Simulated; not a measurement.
# S8Cr5K, PBE +U: a self-consistent calculation at fixed positions

Program: an electronic-structure code (development build), plane waves with its own PAW datasets. The cell is a slab in vacuum. It was generated, and needn't be a real material.

## Input

Lengths are in Å, energies in eV and positions fractional. Keys for the starting density, mixing and convergence are left out.

```yaml
crystal:
  lattice:
    - [8.895847, 0.0, 0.0]
    - [2.147416, 8.100752, 0.0]
    - [0.0, 0.0, 20.01521014]
  atoms:
    - { symbol: S, position: [0.152491, 0.176691, 0.45333374] }
    - { symbol: S, position: [0.827251, 0.823468, 0.42467703] }
    - { symbol: S, position: [0.463184, 0.850733, 0.4792532] }
    - { symbol: S, position: [0.461921, 0.182889, 0.56252209] }
    - { symbol: Cr, position: [0.995081, 0.99584, 0.43490799], spin: 3.0 }
    - { symbol: Cr, position: [0.657424, 0.986216, 0.49583341], spin: 3.0 }
    - { symbol: Cr, position: [0.254937, 0.038069, 0.5457682], spin: 3.0 }
    - { symbol: Cr, position: [0.54546, 0.364315, 0.48363548], spin: 3.0 }
    - { symbol: Cr, position: [0.336688, 0.688454, 0.55244081], spin: 3.0 }
    - { symbol: S, position: [0.097577, 0.859388, 0.53106107] }
    - { symbol: S, position: [0.808123, 0.169351, 0.50250814] }
    - { symbol: S, position: [0.315616, 0.517692, 0.47339111] }
    - { symbol: S, position: [0.581733, 0.517004, 0.57532297] }
    - { symbol: K, position: [0.955795, 0.512757, 0.52307243] }
kpoints:
  mp_grid: { grid: [2, 3, 1], shift: [0.0, 0.0, 0.0] }
magnetization:
  spin_polarized: true
scf:
  occupations: { method: fermi_dirac }
hamiltonian:
  pseudopotentials: { kind: paw }
  xc: pbe
  hubbard:
    projectors: all-electron-ortho-atomic
    sites: [{ species: Cr, l: d, u_eff: 1.73 }]
efield:
  axis: 3
  dipole_correction: true
  amplitude: -0.166
basis:
  ecutwfc: 420
```

## Result

- Free energy: -25640.6868 eV per cell, -1831.4776 eV per atom (its zero depends on the PAW datasets)
- Energy extrapolated to zero smearing: -25640.5938 eV per cell
- Valence electrons: 127
- k-points at the start of the run: 4
- Spin: collinear
- Total spin moment of the cell: about 15.0 μB

Electrons near each atom are the smooth valence density's integral over a sphere (radii in Å: S 1.32, Cr 1.40, K 1.40). The spheres may overlap, only waves up to 11 Å⁻¹ are summed, and the values aren't ionic charges. The spin moments are the program's own, from other spheres that don't overlap.

| Atom | Electrons | Spin moment, μB |
|---|---|---|
| S 1 | 5.32 | -0.24 |
| S 2 | 5.33 | -0.22 |
| S 3 | 5.26 | -0.34 |
| S 4 | 5.27 | -0.29 |
| Cr 5 | 13.31 | 2.96 |
| Cr 6 | 13.38 | 2.95 |
| Cr 7 | 13.29 | 2.96 |
| Cr 8 | 13.38 | 2.78 |
| Cr 9 | 13.49 | 2.80 |
| S 10 | 5.48 | -0.16 |
| S 11 | 5.40 | -0.17 |
| S 12 | 5.47 | -0.23 |
| S 13 | 5.27 | -0.31 |
| K 14 | 7.80 | 0.00 |

Long-wave Fourier components of the smooth valence density, as its integral over the cell times exp(-iG·r), in electrons:

| h k l | d, Å | Re | Im |
|---|---|---|---|
| 0 0 1 | 20.015 | -120 | 2.46 |
| 0 0 2 | 10.008 | 102 | -4.59 |
| 1 0 0 | 8.599 | -11.7 | -9.49 |
| 0 1 0 | 8.101 | 22.7 | 1.32 |
| 1 0 1 | 7.901 | 19.1 | -0.44 |
| 1 0 -1 | 7.901 | 4.38 | 18.0 |
| 0 1 1 | 7.509 | -22.8 | -6.56 |
| 0 1 -1 | 7.509 | -19.9 | 5.21 |
| 1 1 0 | 6.835 | 23.2 | 4.40 |
| 0 0 3 | 6.672 | -76.6 | 6.17 |
| 1 0 2 | 6.522 | -25.3 | 9.04 |
| 1 0 -2 | 6.522 | 1.69 | -22.3 |
| 1 1 1 | 6.468 | -15.9 | -4.52 |
| 1 1 -1 | 6.468 | -27.2 | -4.53 |

This state isn't known to be the ground state.
